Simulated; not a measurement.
# Zn16Ca8Sb16, r2SCAN: a self-consistent calculation at fixed positions

Program: an electronic-structure code (development build), plane waves with its own PAW datasets. The cell is a slab in vacuum. It was generated, and needn't be a real material.

## Input

Lengths are in Å, energies in eV and positions fractional. Keys for the starting density, mixing and convergence are left out.

```yaml
crystal:
  lattice:
    - [4.466837, 0.0, 0.0]
    - [-0.432646, 7.18778, 0.0]
    - [0.0, 0.0, 46.30271867]
  atoms:
    - { symbol: Zn, position: [0.588692, 0.642537, 0.18357453] }
    - { symbol: Zn, position: [0.070484, 0.667021, 0.26606949] }
    - { symbol: Zn, position: [0.612432, 0.673736, 0.3486775] }
    - { symbol: Zn, position: [0.120803, 0.696084, 0.43269364] }
    - { symbol: Zn, position: [0.609569, 0.717238, 0.50830491] }
    - { symbol: Zn, position: [0.130436, 0.728146, 0.59719019] }
    - { symbol: Zn, position: [0.652393, 0.729165, 0.68222482] }
    - { symbol: Zn, position: [0.145058, 0.771009, 0.76408345] }
    - { symbol: Zn, position: [0.080409, 0.359216, 0.21450208] }
    - { symbol: Zn, position: [0.59813, 0.422508, 0.29252221] }
    - { symbol: Zn, position: [0.13938, 0.410271, 0.37546567] }
    - { symbol: Zn, position: [0.624816, 0.433088, 0.46148236] }
    - { symbol: Zn, position: [0.102089, 0.442838, 0.54086858] }
    - { symbol: Zn, position: [0.644661, 0.472221, 0.62487164] }
    - { symbol: Zn, position: [0.106487, 0.490016, 0.70568375] }
    - { symbol: Zn, position: [0.639417, 0.500879, 0.79490167] }
    - { symbol: Ca, position: [0.598078, 0.012302, 0.23601186] }
    - { symbol: Ca, position: [0.103327, 0.043128, 0.31839281] }
    - { symbol: Ca, position: [0.614519, 0.071402, 0.4060503] }
    - { symbol: Ca, position: [0.120698, 0.079028, 0.48715674] }
    - { symbol: Ca, position: [0.624287, 0.102566, 0.56816974] }
    - { symbol: Ca, position: [0.148702, 0.112551, 0.65286799] }
    - { symbol: Ca, position: [0.640755, 0.121567, 0.73548535] }
    - { symbol: Ca, position: [0.142903, 0.154994, 0.81642547] }
    - { symbol: Sb, position: [0.571352, 0.255932, 0.18429308] }
    - { symbol: Sb, position: [0.090343, 0.272722, 0.26578543] }
    - { symbol: Sb, position: [0.592297, 0.299345, 0.34669378] }
    - { symbol: Sb, position: [0.073082, 0.319154, 0.43254227] }
    - { symbol: Sb, position: [0.62975, 0.360598, 0.51121274] }
    - { symbol: Sb, position: [0.126273, 0.341254, 0.59499996] }
    - { symbol: Sb, position: [0.651186, 0.374963, 0.67978605] }
    - { symbol: Sb, position: [0.118839, 0.402289, 0.75853501] }
    - { symbol: Sb, position: [0.087369, 0.75002, 0.2090013] }
    - { symbol: Sb, position: [0.572642, 0.772495, 0.29436951] }
    - { symbol: Sb, position: [0.118354, 0.785989, 0.37397905] }
    - { symbol: Sb, position: [0.641739, 0.814407, 0.46107403] }
    - { symbol: Sb, position: [0.154755, 0.821404, 0.54110778] }
    - { symbol: Sb, position: [0.628694, 0.842532, 0.6237485] }
    - { symbol: Sb, position: [0.137905, 0.863325, 0.70721335] }
    - { symbol: Sb, position: [0.657381, 0.875886, 0.79266193] }
kpoints:
  mp_grid: { grid: [4, 3, 1], shift: [0.0, 0.5, 0.0] }
magnetization:
  spin_polarized: false
scf:
  occupations: { method: fermi_dirac, width: 0.1165 }
  lower_state_search: "off"
hamiltonian:
  pseudopotentials: { kind: paw }
  xc: r2scan
efield:
  axis: 3
  dipole_correction: true
basis:
  ecutwfc: 500
```

## Result

- Free energy: -171785.8921 eV per cell, -4294.6473 eV per atom (its zero depends on the PAW datasets)
- Energy extrapolated to zero smearing: -171785.7306 eV per cell
- Valence electrons: 512
- k-points at the start of the run: 7
- Spin: not polarised

Electrons near each atom are the smooth valence density's integral over a sphere (radii in Å: Zn 1.40, Ca 1.40, Sb 1.40). The spheres may overlap, only waves up to 11 Å⁻¹ are summed, and the values aren't ionic charges.

| Atom | Electrons |
|---|---|
| Zn 1 | 11.07 |
| Zn 2 | 11.18 |
| Zn 3 | 11.30 |
| Zn 4 | 11.16 |
| Zn 5 | 11.48 |
| Zn 6 | 11.20 |
| Zn 7 | 11.26 |
| Zn 8 | 11.22 |
| Zn 9 | 11.31 |
| Zn 10 | 11.28 |
| Zn 11 | 11.19 |
| Zn 12 | 11.41 |
| Zn 13 | 11.27 |
| Zn 14 | 11.20 |
| Zn 15 | 11.38 |
| Zn 16 | 11.04 |
| Ca 17 | 8.44 |
| Ca 18 | 8.45 |
| Ca 19 | 8.41 |
| Ca 20 | 8.43 |
| Ca 21 | 8.43 |
| Ca 22 | 8.41 |
| Ca 23 | 8.42 |
| Ca 24 | 8.31 |
| Sb 25 | 13.09 |
| Sb 26 | 13.33 |
| Sb 27 | 13.33 |
| Sb 28 | 13.34 |
| Sb 29 | 13.45 |
| Sb 30 | 13.31 |
| Sb 31 | 13.39 |
| Sb 32 | 13.29 |
| Sb 33 | 13.24 |
| Sb 34 | 13.37 |
| Sb 35 | 13.29 |
| Sb 36 | 13.43 |
| Sb 37 | 13.29 |
| Sb 38 | 13.30 |
| Sb 39 | 13.33 |
| Sb 40 | 13.25 |

Long-wave Fourier components of the smooth valence density, as its integral over the cell times exp(-iG·r), in electrons:

| h k l | d, Å | Re | Im |
|---|---|---|---|
| 0 0 1 | 46.303 | -215 | -10.2 |
| 0 0 2 | 23.151 | -104 | -8.20 |
| 0 0 3 | 15.434 | 0.44 | 1.70 |
| 0 0 4 | 11.576 | 60.5 | 10.7 |
| 0 0 5 | 9.261 | 34.2 | 5.23 |
| 0 0 6 | 7.717 | 4.49 | 1.40 |
| 0 1 0 | 7.188 | -54.6 | 21.4 |
| 0 1 1 | 7.103 | 15.7 | -1.74 |
| 0 1 -1 | 7.103 | 34.5 | -23.6 |
| 0 1 2 | 6.864 | 11.1 | 1.87 |
| 0 1 -2 | 6.864 | 6.92 | -10.3 |
| 0 0 7 | 6.615 | -36.4 | -16.0 |
| 0 1 3 | 6.516 | 3.30 | 3.30 |
| 0 1 -3 | 6.516 | -7.45 | 6.13 |

This state isn't known to be the ground state.
